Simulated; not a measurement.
# Cu2Sb4S7N, PBE: a self-consistent calculation at fixed positions

Program: an electronic-structure code (development build), plane waves with its own PAW datasets. The cell is a crystal's, with a point defect. It was generated, and needn't be a real material.

## Input

Lengths are in Å, energies in eV and positions fractional. Keys for the starting density, mixing and convergence are left out.

```yaml
crystal:
  lattice:
    - [-0.037558, 7.297998, -0.007276]
    - [7.072958, -0.037558, -0.093434]
    - [3.585931, 3.635533, -5.226571]
  atoms:
    - { symbol: Cu, position: [0.988479, 0.97492, 0.009883] }
    - { symbol: Cu, position: [0.746723, 0.234543, 0.510706] }
    - { symbol: Sb, position: [0.861506, 0.627839, 0.774435] }
    - { symbol: Sb, position: [0.407466, 0.683799, 0.187639] }
    - { symbol: Sb, position: [0.36784, 0.601726, 0.765333] }
    - { symbol: Sb, position: [0.385644, 0.102983, 0.239612] }
    - { symbol: S, position: [0.642401, 0.425851, 0.204703] }
    - { symbol: S, position: [0.121447, 0.405455, 0.768635] }
    - { symbol: S, position: [0.1434, 0.427808, 0.184515] }
    - { symbol: S, position: [0.12305, 0.867283, 0.735955] }
    - { symbol: S, position: [0.105825, 0.850114, 0.274497] }
    - { symbol: S, position: [0.573532, 0.342359, 0.804642] }
    - { symbol: S, position: [0.600202, 0.830662, 0.297596] }
    - { symbol: "N", position: [0.613594, 0.842393, 0.784583] }
kpoints:
  mp_grid: { grid: [3, 3, 4], shift: [0.5, 0.0, 0.5] }
magnetization:
  spin_polarized: false
scf:
  occupations: { method: fermi_dirac }
  lower_state_search: "off"
hamiltonian:
  pseudopotentials: { kind: paw }
  xc: pbe
total_charge: 1
basis:
  ecutwfc: 420
```

## Result

- Free energy: -45890.7694 eV per cell, -3277.9121 eV per atom (its zero depends on the PAW datasets)
- Energy extrapolated to zero smearing: -45890.6734 eV per cell
- Valence electrons: 144
- k-points at the start of the run: 18
- Spin: not polarised

Electrons near each atom are the smooth valence density's integral over a sphere (radii in Å: Cu 1.40, Sb 1.40, S 1.32, N 1.02). The spheres may overlap, only waves up to 11 Å⁻¹ are summed, and the values aren't ionic charges.

| Atom | Electrons |
|---|---|
| Cu 1 | 18.56 |
| Cu 2 | 18.28 |
| Sb 3 | 13.36 |
| Sb 4 | 13.28 |
| Sb 5 | 13.57 |
| Sb 6 | 13.27 |
| S 7 | 5.54 |
| S 8 | 5.54 |
| S 9 | 5.53 |
| S 10 | 5.54 |
| S 11 | 5.45 |
| S 12 | 5.60 |
| S 13 | 5.57 |
| N 14 | 4.62 |

Long-wave Fourier components of the smooth valence density, as its integral over the cell times exp(-iG·r), in electrons:

| h k l | d, Å | Re | Im |
|---|---|---|---|
| 1 0 1 | 5.970 | -2.02 | -1.13 |
| 1 0 0 | 5.958 | -4.19 | 2.08 |
| 0 1 1 | 5.912 | -2.26 | -0.94 |
| 0 1 0 | 5.768 | 0.77 | 10.2 |
| 0 0 1 | 5.175 | 12.1 | 1.12 |
| 1 -1 0 | 5.105 | -1.63 | -0.26 |
| 1 1 1 | 5.052 | -9.22 | 2.15 |
| 1 -1 -1 | 3.666 | 32.4 | -3.04 |
| 1 1 2 | 3.652 | 31.1 | -2.95 |
| 2 0 1 | 3.649 | 31.7 | -0.37 |
| 1 -1 1 | 3.603 | 28.9 | 3.62 |
| 1 1 0 | 3.579 | 28.3 | 1.52 |
| 0 2 1 | 3.535 | 30.7 | 5.42 |
| 0 1 2 | 3.133 | 23.2 | -28.2 |

This state isn't known to be the ground state.
